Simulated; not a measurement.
# Sn4F10O2, PBE: a self-consistent calculation at fixed positions

Program: an electronic-structure code (development build), plane waves with its own PAW datasets. The cell is disordered. It was generated, and needn't be a real material.

## Input

Lengths are in Å, energies in eV and positions fractional. Keys for the starting density, mixing and convergence are left out.

```yaml
crystal:
  lattice:
    - [6.115017, -0.138432, -0.051246]
    - [-0.242211, 6.613207, -0.679998]
    - [-0.414863, -0.166079, 6.352442]
  atoms:
    - { symbol: Sn, position: [0.113158, 0.66237, 0.386575] }
    - { symbol: Sn, position: [0.974252, 0.44241, 0.810016] }
    - { symbol: Sn, position: [0.419975, 0.305562, 0.561059] }
    - { symbol: Sn, position: [0.388138, 0.165105, 0.035717] }
    - { symbol: F, position: [0.381677, 0.577515, 0.079023] }
    - { symbol: F, position: [0.576651, 0.695943, 0.870369] }
    - { symbol: F, position: [0.503601, 0.803983, 0.586045] }
    - { symbol: F, position: [0.900261, 0.037998, 0.530363] }
    - { symbol: F, position: [0.954255, 0.894142, 0.79738] }
    - { symbol: F, position: [0.612929, 0.808337, 0.27897] }
    - { symbol: F, position: [0.701848, 0.590227, 0.468727] }
    - { symbol: F, position: [0.12465, 0.049751, 0.313886] }
    - { symbol: F, position: [0.677507, 0.052175, 0.752483] }
    - { symbol: F, position: [0.856392, 0.786997, 0.068445] }
    - { symbol: O, position: [0.706837, 0.490737, 0.140109] }
    - { symbol: O, position: [0.796661, 0.086807, 0.211972] }
kpoints:
  mp_grid: { grid: [3, 3, 3], shift: [0.0, 0.0, 0.0] }
magnetization:
  spin_polarized: false
scf:
  occupations: { method: fermi_dirac }
  lower_state_search: "off"
hamiltonian:
  pseudopotentials: { kind: paw }
  xc: pbe
basis:
  ecutwfc: 420
```

## Result

- Free energy: -33284.6871 eV per cell, -2080.2929 eV per atom (its zero depends on the PAW datasets)
- Energy extrapolated to zero smearing: -33284.4521 eV per cell
- Valence electrons: 138
- k-points at the start of the run: 14
- Spin: not polarised

Electrons near each atom are the smooth valence density's integral over a sphere (radii in Å: Sn 1.40, F 0.96, O 0.95). The spheres may overlap, only waves up to 11 Å⁻¹ are summed, and the values aren't ionic charges.

| Atom | Electrons |
|---|---|
| Sn 1 | 11.73 |
| Sn 2 | 11.76 |
| Sn 3 | 11.81 |
| Sn 4 | 11.79 |
| F 5 | 6.55 |
| F 6 | 6.46 |
| F 7 | 6.47 |
| F 8 | 6.46 |
| F 9 | 6.47 |
| F 10 | 6.43 |
| F 11 | 6.54 |
| F 12 | 6.57 |
| F 13 | 6.52 |
| F 14 | 6.46 |
| O 15 | 5.20 |
| O 16 | 5.12 |

Long-wave Fourier components of the smooth valence density, as its integral over the cell times exp(-iG·r), in electrons:

| h k l | d, Å | Re | Im |
|---|---|---|---|
| 0 1 0 | 6.585 | 0.58 | 11.6 |
| 0 0 1 | 6.297 | -3.11 | -2.03 |
| 1 0 0 | 6.086 | -5.49 | 13.4 |
| 0 1 -1 | 4.880 | -10.0 | -1.03 |
| 1 -1 0 | 4.629 | 17.8 | 1.17 |
| 1 0 -1 | 4.565 | 2.68 | 2.34 |
| 1 1 0 | 4.325 | -9.41 | 10.5 |
| 0 1 1 | 4.281 | 5.39 | -3.76 |
| 1 0 1 | 4.209 | -9.10 | 3.30 |
| 1 1 -1 | 3.830 | -6.83 | 5.66 |
| 1 -1 1 | 3.784 | -6.65 | -9.89 |
| 1 -1 -1 | 3.677 | 8.26 | 3.81 |
| 1 1 1 | 3.349 | -11.6 | -9.74 |
| 0 2 0 | 3.292 | 1.50 | -14.9 |

This state isn't known to be the ground state.
